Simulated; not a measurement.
# MnCl, a composed functional +U: a self-consistent calculation at fixed positions

Program: an electronic-structure code (development build), plane waves with its own PAW datasets. The cell is a known structure type with other elements put in, at an estimated volume. It was generated, and needn't be a real material.

## Input

Lengths are in Å, energies in eV and positions fractional. Keys for the starting density, mixing and convergence are left out.

```yaml
crystal:
  lattice:
    - [0.0, 2.618081, 2.618081]
    - [2.618081, 0.0, 2.618081]
    - [2.618081, 2.618081, 0.0]
  atoms:
    - { symbol: Mn, position: [0.0, 0.0, 0.0] }
    - { symbol: Cl, position: [0.5, 0.5, 0.5] }
kpoints:
  mp_grid: { grid: [6, 6, 6], shift: [0.0, 0.0, 0.0] }
magnetization:
  spin_polarized: false
scf:
  occupations: { method: methfessel_paxton, width: 0.0209 }
  lower_state_search: "off"
hamiltonian:
  pseudopotentials: { kind: paw }
  xc:
    exchange: { pbe: { weight: 1.0, kappa: 0.963, mu: 0.1911 } }
    correlation: lda
  hubbard:
    projectors: all-electron-ortho-atomic
    sites: [{ species: Mn, l: d, u: 3.77, j: 0.76 }]
basis:
  ecutwfc: 420
```

## Result

- Free energy: -5006.3242 eV per cell, -2503.1621 eV per atom (its zero depends on the PAW datasets)
- Energy extrapolated to zero smearing: -5006.3242 eV per cell
- Valence electrons: 22
- k-points at the start of the run: 16
- Spin: not polarised

Electrons near each atom are the smooth valence density's integral over a sphere (radii in Å: Mn 1.40, Cl 1.28). The spheres may overlap, only waves up to 11 Å⁻¹ are summed, and the values aren't ionic charges.

| Atom | Electrons |
|---|---|
| Mn 1 | 14.11 |
| Cl 2 | 6.33 |

Eigenvalues of the Hubbard occupation matrices (for one spin):

- Mn 1 3d: 0.05 0.05 0.98 0.98 0.98

Long-wave Fourier components of the smooth valence density, as its integral over the cell times exp(-iG·r), in electrons:

| h k l | d, Å | Re | Im |
|---|---|---|---|
| 0 0 1 | 3.023 | 7.02 | 0.00 |
| 0 1 0 | 3.023 | 7.02 | 0.00 |
| 1 0 0 | 3.023 | 7.02 | 0.00 |
| 1 1 1 | 3.023 | 7.02 | 0.00 |
| 0 1 1 | 2.618 | 12.4 | 0.00 |
| 1 0 1 | 2.618 | 12.4 | 0.00 |
| 1 1 0 | 2.618 | 12.4 | 0.00 |
| 0 1 -1 | 1.851 | 8.18 | 0.00 |
| 1 0 -1 | 1.851 | 8.18 | 0.00 |
| 1 1 2 | 1.851 | 8.18 | 0.00 |
| 1 2 1 | 1.851 | 8.18 | 0.00 |
| 1 -1 0 | 1.851 | 8.18 | 0.00 |
| 2 1 1 | 1.851 | 8.18 | 0.00 |
| 0 1 2 | 1.579 | 5.34 | 0.00 |

This state isn't known to be the ground state.
